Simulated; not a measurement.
# GdS2K, PBE: a self-consistent calculation at fixed positions

Program: an electronic-structure code (development build), plane waves with its own PAW datasets. The cell is a known structure type with other elements put in, then strained and with its atoms displaced. It was generated, and needn't be a real material.

## Input

Lengths are in Å, energies in eV and positions fractional. Keys for the starting density, mixing and convergence are left out.

```yaml
crystal:
  lattice:
    - [4.292225, -0.008756, 0.0162]
    - [-2.153696, 3.670035, 0.060441]
    - [0.031871, -2.312761, 7.084573]
  atoms:
    - { symbol: Gd, position: [0.981603, 0.94555, 0.990911], spin: 7.0 }
    - { symbol: S, position: [0.24678, 0.575598, 0.797467] }
    - { symbol: S, position: [0.705496, 0.475851, 0.221823] }
    - { symbol: K, position: [0.49516, 0.014575, 0.503709] }
kpoints:
  mp_grid: { grid: [5, 5, 3], shift: [0.5, 0.5, 0.5] }
magnetization:
  spin_polarized: true
scf:
  occupations: { method: fermi_dirac }
hamiltonian:
  pseudopotentials: { kind: paw }
  xc: pbe
basis:
  ecutwfc: 420
```

## Result

- Free energy: -12681.3164 eV per cell, -3170.3291 eV per atom (its zero depends on the PAW datasets)
- Energy extrapolated to zero smearing: -12681.3162 eV per cell
- Valence electrons: 39
- k-points at the start of the run: 38
- Spin: collinear
- Total spin moment of the cell: about 7.0 μB

Electrons near each atom are the smooth valence density's integral over a sphere (radii in Å: Gd 1.40, S 1.32, K 1.40). The spheres may overlap, only waves up to 11 Å⁻¹ are summed, and the values aren't ionic charges. The spin moments are the program's own, from other spheres that don't overlap.

| Atom | Electrons | Spin moment, μB |
|---|---|---|
| Gd 1 | 15.62 | 6.86 |
| S 2 | 5.39 | -0.01 |
| S 3 | 5.31 | -0.01 |
| K 4 | 7.86 | 0.00 |

Long-wave Fourier components of the smooth valence density, as its integral over the cell times exp(-iG·r), in electrons:

| h k l | d, Å | Re | Im |
|---|---|---|---|
| 0 0 1 | 7.126 | 10.5 | 0.88 |
| 1 -1 0 | 3.663 | 4.53 | -3.84 |
| 1 0 0 | 3.658 | 5.08 | 1.05 |
| 0 1 -1 | 3.589 | 6.07 | 3.69 |
| 0 0 2 | 3.563 | 11.4 | 1.83 |
| 0 1 0 | 3.506 | 10.3 | 4.48 |
| 1 -1 1 | 3.492 | 10.6 | -3.14 |
| 1 0 -1 | 3.467 | 10.7 | -0.42 |
| 1 0 1 | 3.077 | 20.9 | 2.34 |
| 1 -1 -1 | 3.066 | 20.0 | -0.32 |
| 0 1 -2 | 2.971 | 20.3 | 1.86 |
| 0 1 1 | 2.835 | 1.88 | 5.01 |
| 1 -1 2 | 2.786 | 3.67 | -1.75 |
| 1 0 -2 | 2.762 | 3.47 | -0.77 |

This state isn't known to be the ground state.
